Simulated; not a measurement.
# Co2O6BaPr, revPBE: a self-consistent calculation at fixed positions

Program: an electronic-structure code (development build), plane waves with its own PAW datasets. The cell is strained, with displaced atoms. It was generated, and needn't be a real material.

## Input

Lengths are in Å, energies in eV and positions fractional. Keys for the starting density, mixing and convergence are left out.

```yaml
crystal:
  lattice:
    - [3.829575, 0.034975, 0.003249]
    - [0.034975, 3.823584, -0.032797]
    - [0.006344, -0.064044, 7.792751]
  atoms:
    - { symbol: Co, position: [0.452147, 0.527387, 0.275274] }
    - { symbol: Co, position: [0.536576, 0.528897, 0.739358] }
    - { symbol: O, position: [0.484106, 0.991529, 0.186406] }
    - { symbol: O, position: [0.077901, 0.505517, 0.200437] }
    - { symbol: O, position: [0.47704, 0.00759, 0.752271] }
    - { symbol: O, position: [0.024765, 0.503008, 0.785327] }
    - { symbol: Ba, position: [0.986077, 0.014382, 0.996488] }
    - { symbol: Pr, position: [0.056107, 0.010749, 0.477414] }
    - { symbol: O, position: [0.46097, 0.520875, 0.004839] }
    - { symbol: O, position: [0.474891, 0.439789, 0.489811] }
kpoints:
  mp_grid: { grid: [5, 5, 3], shift: [0.5, 0.0, 0.0] }
magnetization:
  spin_polarized: false
scf:
  occupations: { method: fermi_dirac }
  lower_state_search: "off"
hamiltonian:
  pseudopotentials: { kind: paw }
  xc: revpbe
basis:
  ecutwfc: 420
```

## Result

- Free energy: -26566.1356 eV per cell, -2656.6136 eV per atom (its zero depends on the PAW datasets)
- Energy extrapolated to zero smearing: -26565.8373 eV per cell
- Valence electrons: 93
- k-points at the start of the run: 38
- Spin: not polarised

Electrons near each atom are the smooth valence density's integral over a sphere (radii in Å: Co 1.39, O 0.95, Ba 1.40, Pr 1.40). The spheres may overlap, only waves up to 11 Å⁻¹ are summed, and the values aren't ionic charges.

| Atom | Electrons |
|---|---|
| Co 1 | 18.81 |
| Co 2 | 17.44 |
| O 3 | 5.61 |
| O 4 | 5.84 |
| O 5 | 5.64 |
| O 6 | 5.63 |
| Ba 7 | 7.65 |
| Pr 8 | 10.33 |
| O 9 | 5.56 |
| O 10 | 5.78 |

Long-wave Fourier components of the smooth valence density, as its integral over the cell times exp(-iG·r), in electrons:

| h k l | d, Å | Re | Im |
|---|---|---|---|
| 0 0 1 | 7.792 | -0.73 | -1.12 |
| 0 0 2 | 3.896 | -21.7 | 0.95 |
| 1 0 0 | 3.829 | -25.0 | -9.50 |
| 0 1 0 | 3.823 | -24.2 | 2.98 |
| 0 1 -1 | 3.455 | -0.35 | 2.38 |
| 1 0 1 | 3.439 | -6.83 | 1.27 |
| 1 0 -1 | 3.434 | 10.2 | 2.15 |
| 0 1 1 | 3.409 | 0.15 | 1.81 |
| 0 1 -2 | 2.752 | 22.2 | -2.74 |
| 1 0 2 | 2.733 | 22.5 | 2.27 |
| 1 1 0 | 2.730 | 21.7 | -0.86 |
| 1 0 -2 | 2.728 | 20.6 | -0.91 |
| 0 1 2 | 2.706 | 22.2 | -8.86 |
| 1 -1 0 | 2.681 | 21.3 | 5.91 |

This state isn't known to be the ground state.
